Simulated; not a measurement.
# GdBi2O4I, PBE: a self-consistent calculation at fixed positions

Program: an electronic-structure code (development build), plane waves with its own PAW datasets. The cell is strained, with displaced atoms. It was generated, and needn't be a real material.

## Input

Lengths are in Å, energies in eV and positions fractional. Keys for the starting density, mixing and convergence are left out.

```yaml
crystal:
  lattice:
    - [4.049708, 0.027217, 0.151081]
    - [0.027217, 4.053851, -0.096098]
    - [0.36861, -0.234462, 9.910543]
  atoms:
    - { symbol: Gd, position: [0.025623, 0.985747, 0.002951] }
    - { symbol: Bi, position: [0.516241, 0.493643, 0.734218] }
    - { symbol: Bi, position: [0.519251, 0.510163, 0.263294] }
    - { symbol: O, position: [0.510985, 0.978292, 0.853718] }
    - { symbol: O, position: [0.989925, 0.518735, 0.84694] }
    - { symbol: O, position: [0.492587, 0.978459, 0.121414] }
    - { symbol: O, position: [0.047992, 0.518202, 0.145045] }
    - { symbol: I, position: [0.985661, 0.972257, 0.508359] }
kpoints:
  mp_grid: { grid: [5, 5, 2], shift: [0.5, 0.0, 0.5] }
magnetization:
  spin_polarized: false
scf:
  occupations: { method: fermi_dirac }
  lower_state_search: "off"
hamiltonian:
  pseudopotentials: { kind: paw }
  xc: pbe
basis:
  ecutwfc: 420
```

## Result

- Free energy: -43904.5019 eV per cell, -5488.0627 eV per atom (its zero depends on the PAW datasets)
- Energy extrapolated to zero smearing: -43904.1318 eV per cell
- Valence electrons: 89
- k-points at the start of the run: 25
- Spin: not polarised

Electrons near each atom are the smooth valence density's integral over a sphere (radii in Å: Gd 1.40, Bi 1.40, O 0.95, I 1.40). The spheres may overlap, only waves up to 11 Å⁻¹ are summed, and the values aren't ionic charges.

| Atom | Electrons |
|---|---|
| Gd 1 | 15.78 |
| Bi 2 | 12.62 |
| Bi 3 | 12.53 |
| O 4 | 5.59 |
| O 5 | 5.60 |
| O 6 | 5.58 |
| O 7 | 5.59 |
| I 8 | 15.10 |

Long-wave Fourier components of the smooth valence density, as its integral over the cell times exp(-iG·r), in electrons:

| h k l | d, Å | Re | Im |
|---|---|---|---|
| 0 0 1 | 9.881 | 13.1 | 1.34 |
| 0 0 2 | 4.941 | 1.21 | -2.66 |
| 0 1 0 | 4.050 | 5.18 | 6.19 |
| 1 0 0 | 4.041 | 5.10 | 0.19 |
| 1 0 1 | 3.842 | -0.58 | -3.82 |
| 0 1 -1 | 3.812 | 2.29 | -0.13 |
| 0 1 1 | 3.686 | 3.85 | 1.39 |
| 1 0 -1 | 3.646 | 3.02 | -4.06 |
| 0 0 3 | 3.294 | -11.4 | -1.32 |
| 1 0 2 | 3.249 | 34.4 | -3.51 |
| 0 1 -2 | 3.209 | 39.6 | 3.44 |
| 0 1 2 | 3.061 | 38.2 | 0.91 |
| 1 0 -2 | 3.019 | 36.3 | -1.39 |
| 1 1 0 | 2.884 | 17.2 | 0.92 |

This state isn't known to be the ground state.
